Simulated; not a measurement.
# Y2Cr2Br8, PBE with spin-orbit coupling: a self-consistent calculation at fixed positions

Program: an electronic-structure code (development build), plane waves with its own PAW datasets. The cell is a known structure type with other elements put in, at an estimated volume. It was generated, and needn't be a real material.

## Input

Lengths are in Å, energies in eV and positions fractional. Keys for the starting density, mixing and convergence are left out.

```yaml
crystal:
  lattice:
    - [-4.724329, 4.724329, 4.14133]
    - [4.724329, -4.724329, 4.14133]
    - [4.724329, 4.724329, -4.14133]
  atoms:
    - { symbol: "Y", position: [0.0, 0.0, 0.0] }
    - { symbol: "Y", position: [0.75, 0.25, 0.5] }
    - { symbol: Cr, position: [0.5, 0.5, 0.0] }
    - { symbol: Cr, position: [0.25, 0.75, 0.5] }
    - { symbol: Br, position: [0.514, 0.332, 0.182] }
    - { symbol: Br, position: [0.082, 0.4, 0.318] }
    - { symbol: Br, position: [0.15, 0.332, 0.818] }
    - { symbol: Br, position: [0.082, 0.764, 0.682] }
    - { symbol: Br, position: [0.236, 0.918, 0.318] }
    - { symbol: Br, position: [0.668, 0.486, 0.818] }
    - { symbol: Br, position: [0.6, 0.918, 0.682] }
    - { symbol: Br, position: [0.668, 0.85, 0.182] }
kpoints:
  mp_grid: { grid: [3, 3, 3], shift: [0.5, 0.5, 0.5] }
magnetization:
  noncollinear: true
  spin_orbit: true
scf:
  occupations: { method: fermi_dirac, width: 0.0214 }
hamiltonian:
  pseudopotentials: { kind: paw_fr }
  xc: pbe
basis:
  ecutwfc: 420
```

## Result

- Free energy: -36728.3685 eV per cell, -3060.6974 eV per atom (its zero depends on the PAW datasets)
- Energy extrapolated to zero smearing: -36728.3550 eV per cell
- Valence electrons: 106
- k-points at the start of the run: 27 (the crystal's symmetry wasn't imposed)
- Spin: spinor wavefunctions, with every site's spin moment under 0.01 μB

Electrons near each atom are the smooth valence density's integral over a sphere (radii in Å: Y 1.40, Cr 1.40, Br 1.40). The spheres may overlap, only waves up to 11 Å⁻¹ are summed, and the values aren't ionic charges.

| Atom | Electrons |
|---|---|
| Y 1 | 8.66 |
| Y 2 | 8.66 |
| Cr 3 | 14.13 |
| Cr 4 | 14.13 |
| Br 5 | 6.23 |
| Br 6 | 6.23 |
| Br 7 | 6.23 |
| Br 8 | 6.23 |
| Br 9 | 6.23 |
| Br 10 | 6.23 |
| Br 11 | 6.23 |
| Br 12 | 6.23 |

Long-wave Fourier components of the smooth valence density, as its integral over the cell times exp(-iG·r), in electrons:

| h k l | d, Å | Re | Im |
|---|---|---|---|
| 0 1 0 | 6.228 | -5.98 | 5.98 |
| 0 1 -1 | 6.228 | -5.98 | -5.98 |
| 1 0 0 | 6.228 | -5.98 | -5.98 |
| 1 0 -1 | 6.228 | -5.98 | 5.98 |
| 1 -1 1 | 4.724 | 44.9 | 0.00 |
| 1 -1 -1 | 4.724 | 44.9 | 0.00 |
| 0 1 1 | 3.764 | -10.8 | -10.8 |
| 0 1 -2 | 3.764 | -10.8 | 10.8 |
| 1 0 1 | 3.764 | -10.8 | 10.8 |
| 1 0 -2 | 3.764 | -10.8 | -10.8 |
| 1 -2 0 | 3.764 | -10.8 | 10.8 |
| 1 -2 1 | 3.764 | -10.8 | -10.8 |
| 2 -1 0 | 3.764 | -10.8 | 10.8 |
| 2 -1 -1 | 3.764 | -10.8 | -10.8 |

A later search on this cell and these settings reached a state 272 meV per atom lower, so the state above isn't the ground state.
